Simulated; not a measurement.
# La4Si6, a composed functional: a self-consistent calculation at fixed positions

Program: an electronic-structure code (development build), plane waves with its own PAW datasets. The cell is a known structure type with other elements put in, then strained and with its atoms displaced. It was generated, and needn't be a real material.

## Input

Lengths are in Å, energies in eV and positions fractional. Keys for the starting density, mixing and convergence are left out.

```yaml
crystal:
  lattice:
    - [1.960571, 3.355818, 0.030699]
    - [-1.985533, 3.370229, 0.017229]
    - [0.05941, 0.12204, 17.415755]
  atoms:
    - { symbol: La, position: [0.344498, 0.32205, 0.126986] }
    - { symbol: La, position: [0.659388, 0.717174, 0.652075] }
    - { symbol: La, position: [0.263735, 0.33458, 0.353284] }
    - { symbol: La, position: [0.654272, 0.678614, 0.863142] }
    - { symbol: Si, position: [0.27379, 0.417465, 0.975448] }
    - { symbol: Si, position: [0.710251, 0.635422, 0.469222] }
    - { symbol: Si, position: [0.364161, 0.264563, 0.517157] }
    - { symbol: Si, position: [0.651614, 0.663623, 0.033359] }
    - { symbol: Si, position: [0.358759, 0.31366, 0.764541] }
    - { symbol: Si, position: [0.691073, 0.658063, 0.234577] }
kpoints:
  mp_grid: { grid: [5, 5, 1], shift: [0.0, 0.5, 0.0] }
magnetization:
  spin_polarized: false
scf:
  occupations: { method: cold, width: 0.0453 }
  lower_state_search: "off"
hamiltonian:
  pseudopotentials: { kind: paw }
  xc: { exchange: { rpbe: 0.84, slater: 0.16 }, correlation: lda }
basis:
  ecutwfc: 420
```

## Result

- Free energy: -29014.8026 eV per cell, -2901.4803 eV per atom (its zero depends on the PAW datasets)
- Energy extrapolated to zero smearing: -29014.8026 eV per cell
- Valence electrons: 68
- k-points at the start of the run: 13
- Spin: not polarised

Electrons near each atom are the smooth valence density's integral over a sphere (radii in Å: La 1.40, Si 1.40). The spheres may overlap, only waves up to 11 Å⁻¹ are summed, and the values aren't ionic charges.

| Atom | Electrons |
|---|---|
| La 1 | 8.58 |
| La 2 | 8.33 |
| La 3 | 8.40 |
| La 4 | 8.48 |
| Si 5 | 3.69 |
| Si 6 | 3.61 |
| Si 7 | 3.56 |
| Si 8 | 3.75 |
| Si 9 | 3.52 |
| Si 10 | 3.32 |

Long-wave Fourier components of the smooth valence density, as its integral over the cell times exp(-iG·r), in electrons:

| h k l | d, Å | Re | Im |
|---|---|---|---|
| 0 0 1 | 17.414 | 2.51 | 0.12 |
| 0 0 2 | 8.707 | -1.31 | 0.26 |
| 0 0 3 | 5.805 | 0.58 | -3.18 |
| 0 0 4 | 4.354 | -12.0 | -0.62 |
| 0 0 5 | 3.483 | -3.97 | -1.62 |
| 0 1 0 | 3.414 | -13.1 | 0.53 |
| 1 0 0 | 3.392 | -13.1 | -0.57 |
| 1 1 0 | 3.363 | -17.4 | -0.52 |
| 0 1 1 | 3.352 | -12.0 | 1.99 |
| 0 1 -1 | 3.350 | 8.17 | -0.92 |
| 1 0 1 | 3.338 | -11.2 | -2.52 |
| 1 0 -1 | 3.322 | 7.56 | 2.05 |
| 1 1 1 | 3.311 | 9.20 | 1.13 |
| 1 1 -1 | 3.293 | -5.75 | 0.13 |

This state isn't known to be the ground state.
